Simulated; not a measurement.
# TiO3Eu, a composed functional: a self-consistent calculation at fixed positions

Program: an electronic-structure code (development build), plane waves with its own PAW datasets. The cell is strained, with displaced atoms. It was generated, and needn't be a real material.

## Input

Lengths are in Å, energies in eV and positions fractional. Keys for the starting density, mixing and convergence are left out.

```yaml
crystal:
  lattice:
    - [3.986748, 0.017461, 0.01639]
    - [0.017461, 3.994033, -0.011586]
    - [0.01639, -0.011586, 4.008674]
  atoms:
    - { symbol: Ti, position: [0.496486, 0.505658, 0.49321], spin: 1.0 }
    - { symbol: O, position: [0.511544, 0.520795, 0.01841] }
    - { symbol: O, position: [0.001606, 0.50538, 0.511021] }
    - { symbol: O, position: [0.475883, 0.024577, 0.505561] }
    - { symbol: Eu, position: [0.955497, 0.98898, 0.024982], spin: -7.0 }
kpoints:
  mp_grid: { grid: [5, 5, 5], shift: [0, 0, 0] }
magnetization:
  spin_polarized: true
scf:
  occupations: { method: fermi_dirac }
hamiltonian:
  pseudopotentials: { kind: paw }
  xc:
    exchange: hjs_pbesol
    correlation: pbesol
    exx: { coeff: 0.348, omega: 0.238 }
basis:
  ecutwfc: 420
```

## Result

- Free energy: -12887.3119 eV per cell, -2577.4624 eV per atom (its zero depends on the PAW datasets)
- Energy extrapolated to zero smearing: -12887.3116 eV per cell
- Valence electrons: 47
- k-points at the start of the run: 63
- Spin: collinear
- Total spin moment of the cell: about -7.0 μB

Electrons near each atom are the smooth valence density's integral over a sphere (radii in Å: Ti 1.40, O 0.95, Eu 1.40). The spheres may overlap, only waves up to 11 Å⁻¹ are summed, and the values aren't ionic charges. The spin moments are the program's own, from other spheres that don't overlap.

| Atom | Electrons | Spin moment, μB |
|---|---|---|
| Ti 1 | 11.65 | -0.02 |
| O 2 | 5.75 | 0.02 |
| O 3 | 5.74 | 0.01 |
| O 4 | 5.74 | 0.01 |
| Eu 5 | 14.81 | -6.82 |

Long-wave Fourier components of the smooth valence density, as the integral over the cell of the density times exp(-iG·r), in electrons:

| h k l | d, Å | Re | Im |
|---|---|---|---|
| 0 0 1 | 4.008 | -1.86 | -2.33 |
| 0 1 0 | 3.994 | -1.74 | 1.18 |
| 1 0 0 | 3.986 | -2.08 | 2.67 |
| 1 0 1 | 2.838 | 11.7 | 3.29 |
| 0 1 -1 | 2.838 | 11.5 | 2.31 |
| 1 1 0 | 2.834 | 11.0 | 2.45 |
| 0 1 1 | 2.821 | 11.8 | 0.71 |
| 1 0 -1 | 2.815 | 10.7 | 4.14 |
| 1 -1 0 | 2.809 | 11.6 | 1.15 |
| 1 1 1 | 2.316 | 12.6 | -0.47 |
| 1 1 -1 | 2.312 | 11.9 | 3.83 |
| 1 -1 1 | 2.311 | 12.8 | 0.44 |
| 1 -1 -1 | 2.290 | 12.0 | 4.77 |
| 0 0 2 | 2.004 | 19.5 | -2.83 |

This state isn't known to be the ground state. A hybrid can settle in a wrong state on a partly filled d or f shell, so these values are doubtful.
